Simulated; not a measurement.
# CrNaH3, a composed functional: a self-consistent calculation at fixed positions

Program: an electronic-structure code (development build), plane waves with its own PAW datasets. The cell is a known structure type with other elements put in, at an estimated volume. It was generated, and needn't be a real material.

## Input

Lengths are in Å, energies in eV and positions fractional. Keys for the starting density, mixing and convergence are left out.

```yaml
crystal:
  lattice:
    - [3.479302, 0.0, 0.0]
    - [0.0, 3.479302, 0.0]
    - [0.0, 0.0, 3.479302]
  atoms:
    - { symbol: Cr, position: [0.0, 0.0, 0.0], spin: 3.0 }
    - { symbol: Na, position: [0.5, 0.5, 0.5], spin: 0.0 }
    - { symbol: H, position: [0.5, 0.0, 0.0], spin: 0.0 }
    - { symbol: H, position: [0.0, 0.5, 0.0], spin: 0.0 }
    - { symbol: H, position: [0.0, 0.0, 0.5], spin: 0.0 }
kpoints:
  mp_grid: { grid: [5, 5, 5], shift: [0, 0, 0] }
magnetization:
  spin_polarized: true
scf:
  occupations: { method: fermi_dirac, width: 0.1368 }
hamiltonian:
  pseudopotentials: { kind: paw }
  xc:
    exchange: pbe
    correlation: pbe
    exx: { coeff: 0.431, omega: 0.161 }
basis:
  ecutwfc: 420
```

## Result

- Free energy: -4911.6031 eV per cell, -982.3206 eV per atom (its zero depends on the PAW datasets)
- Energy extrapolated to zero smearing: -4911.5932 eV per cell
- Valence electrons: 26
- k-points at the start of the run: 10
- Spin: collinear
- Total spin moment of the cell: about 4.0 μB

Electrons near each atom are the smooth valence density's integral over a sphere (radii in Å: Cr 1.40, Na 1.40, H 0.66). The spheres may overlap, only waves up to 11 Å⁻¹ are summed, and the values aren't ionic charges. The spin moments are the program's own, from other spheres that don't overlap.

| Atom | Electrons | Spin moment, μB |
|---|---|---|
| Cr 1 | 13.69 | 2.72 |
| Na 2 | 8.41 | 0.03 |
| H 3 | 0.74 | -0.02 |
| H 4 | 0.74 | -0.02 |
| H 5 | 0.74 | -0.02 |

Long-wave Fourier components of the smooth valence density, as its integral over the cell times exp(-iG·r), in electrons:

| h k l | d, Å | Re | Im |
|---|---|---|---|
| 0 0 1 | 3.479 | 4.05 | 0.00 |
| 0 1 0 | 3.479 | 4.05 | 0.00 |
| 1 0 0 | 3.479 | 4.05 | 0.00 |
| 0 1 1 | 2.460 | 13.6 | 0.00 |
| 0 1 -1 | 2.460 | 13.6 | 0.00 |
| 1 0 1 | 2.460 | 13.6 | 0.00 |
| 1 0 -1 | 2.460 | 13.6 | 0.00 |
| 1 1 0 | 2.460 | 13.6 | 0.00 |
| 1 -1 0 | 2.460 | 13.6 | 0.00 |
| 1 1 1 | 2.009 | -0.11 | 0.00 |
| 1 1 -1 | 2.009 | -0.11 | 0.00 |
| 1 -1 1 | 2.009 | -0.11 | 0.00 |
| 1 -1 -1 | 2.009 | -0.11 | 0.00 |
| 0 0 2 | 1.740 | 11.6 | 0.00 |

This state isn't known to be the ground state.
